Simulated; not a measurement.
# O6CaK2W, PBE: a self-consistent calculation at fixed positions

Program: an electronic-structure code (development build), plane waves with its own PAW datasets. The cell is a slab in vacuum. It was generated, and needn't be a real material.

## Input

Lengths are in Å, energies in eV and positions fractional. Keys for the starting density, mixing and convergence are left out.

```yaml
crystal:
  lattice:
    - [5.893035, 0.0, 0.0]
    - [2.99049, 5.109274, 0.0]
    - [0.0, 0.0, 22.71293748]
  atoms:
    - { symbol: O, position: [0.085286, 0.141758, 0.47408442] }
    - { symbol: O, position: [0.60743, 0.116473, 0.46125114] }
    - { symbol: O, position: [0.517285, 0.441794, 0.57101691] }
    - { symbol: O, position: [0.988357, 0.478231, 0.58288047] }
    - { symbol: Ca, position: [0.306054, 0.298869, 0.52302443] }
    - { symbol: K, position: [0.968594, 0.962409, 0.57648706] }
    - { symbol: K, position: [0.638168, 0.620863, 0.46989545] }
    - { symbol: W, position: [0.961092, 0.962708, 0.41711954] }
    - { symbol: O, position: [0.11324, 0.668521, 0.46338135] }
    - { symbol: O, position: [0.487136, 0.925412, 0.57583017] }
kpoints:
  mp_grid: { grid: [4, 4, 1], shift: [0.5, 0.5, 0.0] }
magnetization:
  spin_polarized: false
scf:
  occupations: { method: fermi_dirac }
hamiltonian:
  pseudopotentials: { kind: paw }
  xc: pbe
basis:
  ecutwfc: 420
efield:
  axis: 3
  dipole_correction: true
```

## Result

- Free energy: -18672.6092 eV per cell, -1867.2609 eV per atom (its zero depends on the PAW datasets)
- Energy extrapolated to zero smearing: -18672.3620 eV per cell
- Valence electrons: 78
- k-points at the start of the run: 8
- Spin: not polarised

Electrons near each atom are the smooth valence density's integral over a sphere (radii in Å: O 0.95, Ca 1.40, K 1.40, W 1.40). The spheres may overlap, only waves up to 11 Å⁻¹ are summed, and the values aren't ionic charges.

| Atom | Electrons |
|---|---|
| O 1 | 5.53 |
| O 2 | 5.53 |
| O 3 | 5.33 |
| O 4 | 5.30 |
| Ca 5 | 9.05 |
| K 6 | 7.83 |
| K 7 | 7.86 |
| W 8 | 12.47 |
| O 9 | 5.63 |
| O 10 | 5.28 |

Long-wave Fourier components of the smooth valence density, as its integral over the cell times exp(-iG·r), in electrons:

| h k l | d, Å | Re | Im |
|---|---|---|---|
| 0 0 1 | 22.713 | -71.7 | 1.66 |
| 0 0 2 | 11.357 | 54.7 | -2.64 |
| 0 0 3 | 7.571 | -31.9 | 2.19 |
| 0 0 4 | 5.678 | 9.50 | 0.21 |
| 1 1 0 | 5.124 | 5.44 | 8.39 |
| 0 1 0 | 5.109 | 8.89 | -1.95 |
| 1 0 0 | 5.086 | 9.00 | -0.48 |
| 1 1 1 | 4.998 | -2.08 | -12.8 |
| 1 1 -1 | 4.998 | -6.28 | -2.25 |
| 0 1 1 | 4.985 | -5.36 | -2.66 |
| 0 1 -1 | 4.985 | -9.38 | 7.49 |
| 1 0 1 | 4.963 | -5.38 | -3.36 |
| 1 0 -1 | 4.963 | -9.12 | 5.36 |
| 1 1 2 | 4.670 | -2.47 | 14.0 |

This state isn't known to be the ground state.
